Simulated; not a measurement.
# Mn2Cl2, PBE: a self-consistent calculation at fixed positions

Program: an electronic-structure code (development build), plane waves with its own PAW datasets. The cell is a known structure type with other elements put in, at an estimated volume. It was generated, and needn't be a real material.

## Input

Lengths are in Å, energies in eV and positions fractional. Keys for the starting density, mixing and convergence are left out.

```yaml
crystal:
  lattice:
    - [0.0, 2.616996, 2.616996]
    - [2.616996, 0.0, 2.616996]
    - [5.233992, 5.233992, 0.0]
  atoms:
    - { symbol: Mn, position: [0.0, 0.0, 0.0], spin: 2.99, spin_axis: [0.0, 0.0, 1.0] }
    - { symbol: Cl, position: [0.5, 0.5, 0.25] }
    - { symbol: Mn, position: [0.0, 0.0, 0.5], spin: 2.99, spin_axis: [1.0, 0.0, 0.0] }
    - { symbol: Cl, position: [0.5, 0.5, 0.75] }
kpoints:
  mp_grid: { grid: [6, 6, 3], shift: [0.0, 0.0, 0.0] }
magnetization:
  noncollinear: true
  spin_orbit: false
scf:
  occupations: { method: fermi_dirac }
hamiltonian:
  pseudopotentials: { kind: paw }
  xc: pbe
basis:
  ecutwfc: 420
```

## Result

The moments were held by a constraint that the input above leaves out: spin_locking {"lock_directions": true}.

- Free energy: -9956.3319 eV per cell, -2489.0830 eV per atom (its zero depends on the PAW datasets)
- Energy extrapolated to zero smearing: -9956.2729 eV per cell
- Valence electrons: 44
- k-points at the start of the run: 108 (the crystal's symmetry wasn't imposed)
- Spin: spinor wavefunctions
- Total spin moment of the cell: about (4.1, 0.0, 4.1) μB

Electrons near each atom are the smooth valence density's integral over a sphere (radii in Å: Mn 1.40, Cl 1.28). The spheres may overlap, only waves up to 11 Å⁻¹ are summed, and the values aren't ionic charges. The spin moments are the program's own, under a smooth weight round each atom that overlaps its neighbours', so an atom can show some of a neighbour's spin and they needn't add up to the total.

| Atom | Electrons | Spin moment (x, y, z), μB |
|---|---|---|
| Mn 1 | 14.02 | 0.00, 0.00, 3.56 |
| Cl 2 | 6.30 | 0.07, 0.00, 0.07 |
| Mn 3 | 14.02 | 3.56, 0.00, 0.00 |
| Cl 4 | 6.30 | 0.07, 0.00, 0.07 |

Long-wave Fourier components of the smooth valence density, as its integral over the cell times exp(-iG·r), in electrons:

| h k l | d, Å | Re | Im |
|---|---|---|---|
| 0 0 2 | 3.022 | 13.9 | 0.00 |
| 0 1 0 | 3.022 | 13.9 | 0.00 |
| 1 0 0 | 3.022 | 13.9 | 0.00 |
| 1 1 2 | 3.022 | 13.9 | 0.00 |
| 0 1 2 | 2.617 | 24.6 | 0.00 |
| 1 0 2 | 2.617 | 24.6 | 0.00 |
| 1 1 0 | 2.617 | 24.6 | 0.00 |
| 0 1 -2 | 1.851 | 16.2 | 0.00 |
| 1 0 -2 | 1.851 | 16.2 | 0.00 |
| 1 1 4 | 1.851 | 16.2 | 0.00 |
| 1 2 2 | 1.851 | 16.2 | 0.00 |
| 1 -1 0 | 1.851 | 16.2 | 0.00 |
| 2 1 2 | 1.851 | 16.2 | 0.00 |
| 0 1 4 | 1.578 | 10.8 | 0.00 |
